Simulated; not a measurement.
# Fe2As4, r2SCAN: a self-consistent calculation at fixed positions

Program: an electronic-structure code (development build), plane waves with its own PAW datasets. The cell is a known structure type with other elements put in, then strained and with its atoms displaced. It was generated, and needn't be a real material.

## Input

Lengths are in Å, energies in eV and positions fractional. Keys for the starting density, mixing and convergence are left out.

```yaml
crystal:
  lattice:
    - [5.372157, 0.065217, -0.100821]
    - [0.075312, 6.403416, 0.143764]
    - [-0.055266, 0.068243, 2.95489]
  atoms:
    - { symbol: Fe, position: [0.022446, 0.960208, 0.939432] }
    - { symbol: Fe, position: [0.469691, 0.442559, 0.544901] }
    - { symbol: As, position: [0.162838, 0.31607, 0.972501] }
    - { symbol: As, position: [0.82938, 0.657731, 0.937182] }
    - { symbol: As, position: [0.646598, 0.123021, 0.529997] }
    - { symbol: As, position: [0.335147, 0.848953, 0.434264] }
kpoints:
  mp_grid: { grid: [4, 3, 6], shift: [0.0, 0.5, 0.0] }
magnetization:
  spin_polarized: false
scf:
  occupations: { method: methfessel_paxton, width: 0.0112 }
  lower_state_search: "off"
hamiltonian:
  pseudopotentials: { kind: paw }
  xc: r2scan
basis:
  ecutwfc: 500
```

## Result

- Free energy: -28428.6378 eV per cell, -4738.1063 eV per atom (its zero depends on the PAW datasets)
- Energy extrapolated to zero smearing: -28428.6378 eV per cell
- Valence electrons: 92
- k-points at the start of the run: 38
- Spin: not polarised

Electrons near each atom are the smooth valence density's integral over a sphere (radii in Å: Fe 1.40, As 1.40). The spheres may overlap, only waves up to 11 Å⁻¹ are summed, and the values aren't ionic charges.

| Atom | Electrons |
|---|---|
| Fe 1 | 16.16 |
| Fe 2 | 15.90 |
| As 3 | 14.17 |
| As 4 | 14.02 |
| As 5 | 14.17 |
| As 6 | 14.24 |

Long-wave Fourier components of the smooth valence density, as its integral over the cell times exp(-iG·r), in electrons:

| h k l | d, Å | Re | Im |
|---|---|---|---|
| 0 1 0 | 6.397 | 5.16 | -1.08 |
| 1 0 0 | 5.368 | -1.34 | -5.29 |
| 1 1 0 | 4.164 | 7.16 | 6.81 |
| 1 -1 0 | 4.062 | 14.1 | -7.29 |
| 0 2 0 | 3.198 | 4.96 | 11.3 |
| 0 0 1 | 2.951 | -0.26 | 10.9 |
| 1 2 0 | 2.779 | 28.8 | 0.78 |
| 0 1 1 | 2.728 | 2.20 | 1.94 |
| 1 -2 0 | 2.718 | -32.7 | 3.25 |
| 2 0 0 | 2.684 | 3.89 | -0.24 |
| 0 1 -1 | 2.634 | -3.35 | 6.77 |
| 1 0 -1 | 2.629 | 43.4 | -4.01 |
| 1 0 1 | 2.545 | 32.3 | 4.52 |
| 2 1 0 | 2.498 | -22.6 | -11.8 |

This state isn't known to be the ground state.
